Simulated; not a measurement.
# Er2B2N2, a composed functional: a self-consistent calculation at fixed positions

Program: an electronic-structure code (development build), plane waves with its own PAW datasets. The cell is a known structure type with other elements put in, at an estimated volume. It was generated, and needn't be a real material.

## Input

Lengths are in Å, energies in eV and positions fractional. Keys for the starting density, mixing and convergence are left out.

```yaml
crystal:
  lattice:
    - [3.66465231, 0.0, 0.0]
    - [1.83232615, -6.04487211, 0.0]
    - [0.0, 0.0, -3.39918982]
  atoms:
    - { symbol: Er, position: [0.1386, 0.7228, 0.75] }
    - { symbol: Er, position: [0.8614, 0.2772, 0.25] }
    - { symbol: B, position: [0.4624, 0.0752, 0.75] }
    - { symbol: B, position: [0.5376, 0.9248, 0.25] }
    - { symbol: "N", position: [0.3357, 0.3286, 0.75] }
    - { symbol: "N", position: [0.6643, 0.6714, 0.25] }
kpoints:
  mp_grid: { grid: [5, 3, 5], shift: [0.0, 0.0, 0.0] }
magnetization:
  spin_polarized: false
scf:
  occupations: { method: fermi_dirac }
  lower_state_search: "off"
hamiltonian:
  pseudopotentials: { kind: paw }
  xc: { exchange: { b88: 0.75, rpbe: 0.25 }, correlation: lda }
basis:
  ecutwfc: 420
```

## Result

- Free energy: -25495.2425 eV per cell, -4249.2071 eV per atom (its zero depends on the PAW datasets)
- Energy extrapolated to zero smearing: -25494.7642 eV per cell
- Valence electrons: 60
- k-points at the start of the run: 24
- Spin: not polarised

Electrons near each atom are the smooth valence density's integral over a sphere (radii in Å: Er 1.40, B 1.15, N 1.02). The spheres may overlap, only waves up to 11 Å⁻¹ are summed, and the values aren't ionic charges.

| Atom | Electrons |
|---|---|
| Er 1 | 20.11 |
| Er 2 | 20.11 |
| B 3 | 3.26 |
| B 4 | 3.26 |
| N 5 | 5.00 |
| N 6 | 5.00 |

Long-wave Fourier components of the smooth valence density, as its integral over the cell times exp(-iG·r), in electrons:

| h k l | d, Å | Re | Im |
|---|---|---|---|
| 0 1 0 | 6.045 | -6.57 | 0.00 |
| 1 0 0 | 3.507 | 13.3 | 0.00 |
| 1 1 0 | 3.507 | 13.3 | 0.00 |
| 0 2 0 | 3.022 | -29.6 | 0.00 |
| 0 1 1 | 2.963 | -21.3 | 0.00 |
| 0 1 -1 | 2.963 | 21.3 | 0.00 |
| 1 2 0 | 2.711 | -18.8 | 0.00 |
| 1 -1 0 | 2.711 | -18.8 | 0.00 |
| 1 0 1 | 2.441 | 24.5 | 0.00 |
| 1 0 -1 | 2.441 | -24.5 | 0.00 |
| 1 1 1 | 2.441 | -24.5 | 0.00 |
| 1 1 -1 | 2.441 | 24.5 | 0.00 |
| 0 2 1 | 2.259 | 4.63 | 0.00 |
| 0 2 -1 | 2.259 | -4.63 | 0.00 |

This state isn't known to be the ground state.
